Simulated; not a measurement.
# Li2MnO2, a composed functional: a self-consistent calculation at fixed positions

Program: an electronic-structure code (development build), plane waves with its own PAW datasets. The cell matches entry 1513959 of the Crystallography Open Database, at 1.049 times its volume per atom.

## Input

Lengths are in Å, energies in eV and positions fractional. Keys for the starting density, mixing and convergence are left out.

```yaml
crystal:
  lattice:
    - [3.24624525, 0.0, 0.0]
    - [-1.62312262, 2.81132967, 0.0]
    - [0.0, 0.0, 5.38805588]
  atoms:
    - { symbol: Li, position: [0.6667, 0.3333, 0.391] }
    - { symbol: Li, position: [0.3333, 0.6667, 0.609] }
    - { symbol: Mn, position: [0.0, 0.0, 0.0], spin: 4.5 }
    - { symbol: O, position: [0.3333, 0.6667, 0.249] }
    - { symbol: O, position: [0.6667, 0.3333, 0.751] }
kpoints:
  mp_grid: { grid: [4, 4, 2], shift: [0, 0, 0] }
magnetization:
  spin_polarized: true
scf:
  occupations: { method: cold, width: 0.0674 }
hamiltonian:
  pseudopotentials: { kind: paw }
  xc:
    exchange: pbe
    correlation: pbe
    exx: { coeff: 0.413, omega: 0.328 }
basis:
  ecutwfc: 420
```

## Result

The hybrid ran on the mesh above. Its free energy and density were then corrected to a 6×6×4 mesh, by adding the change that a PBE run showed between the two meshes.

- Free energy: -5446.2248 eV per cell, -1089.2450 eV per atom (its zero depends on the PAW datasets)
- Valence electrons: 33
- k-points at the start of the run: 14
- Spin: collinear
- Total spin moment of the cell: about 5.0 μB

Electrons near each atom are the smooth valence density's integral over a sphere (radii in Å: Li 1.40, Mn 1.40, O 0.95). The spheres may overlap, only waves up to 11 Å⁻¹ are summed, and the values aren't ionic charges. The spin moments are the program's own, from other spheres that don't overlap.

| Atom | Electrons | Spin moment, μB |
|---|---|---|
| Li 1 | 3.70 | 0.00 |
| Li 2 | 3.70 | 0.00 |
| Mn 3 | 13.90 | 4.42 |
| O 4 | 5.72 | 0.09 |
| O 5 | 5.72 | 0.09 |

Long-wave Fourier components of the smooth valence density, as its integral over the cell times exp(-iG·r), in electrons:

| h k l | d, Å | Re | Im |
|---|---|---|---|
| 0 0 1 | 5.388 | 9.28 | 0.00 |
| 1 -1 0 | 2.811 | 3.71 | 0.00 |
| 0 1 0 | 2.811 | 3.71 | 0.00 |
| 1 0 0 | 2.811 | 3.71 | 0.00 |
| 0 0 2 | 2.694 | 1.85 | 0.00 |
| 1 -1 1 | 2.493 | 15.5 | 0.00 |
| 1 -1 -1 | 2.493 | 5.54 | 0.00 |
| 0 1 1 | 2.493 | 15.5 | 0.00 |
| 0 1 -1 | 2.493 | 5.54 | 0.00 |
| 1 0 1 | 2.493 | 5.54 | 0.00 |
| 1 0 -1 | 2.493 | 15.5 | 0.00 |
| 1 -1 2 | 1.945 | 12.6 | 0.00 |
| 1 -1 -2 | 1.945 | 7.46 | 0.00 |
| 0 1 2 | 1.945 | 12.6 | 0.00 |

This state isn't known to be the ground state.
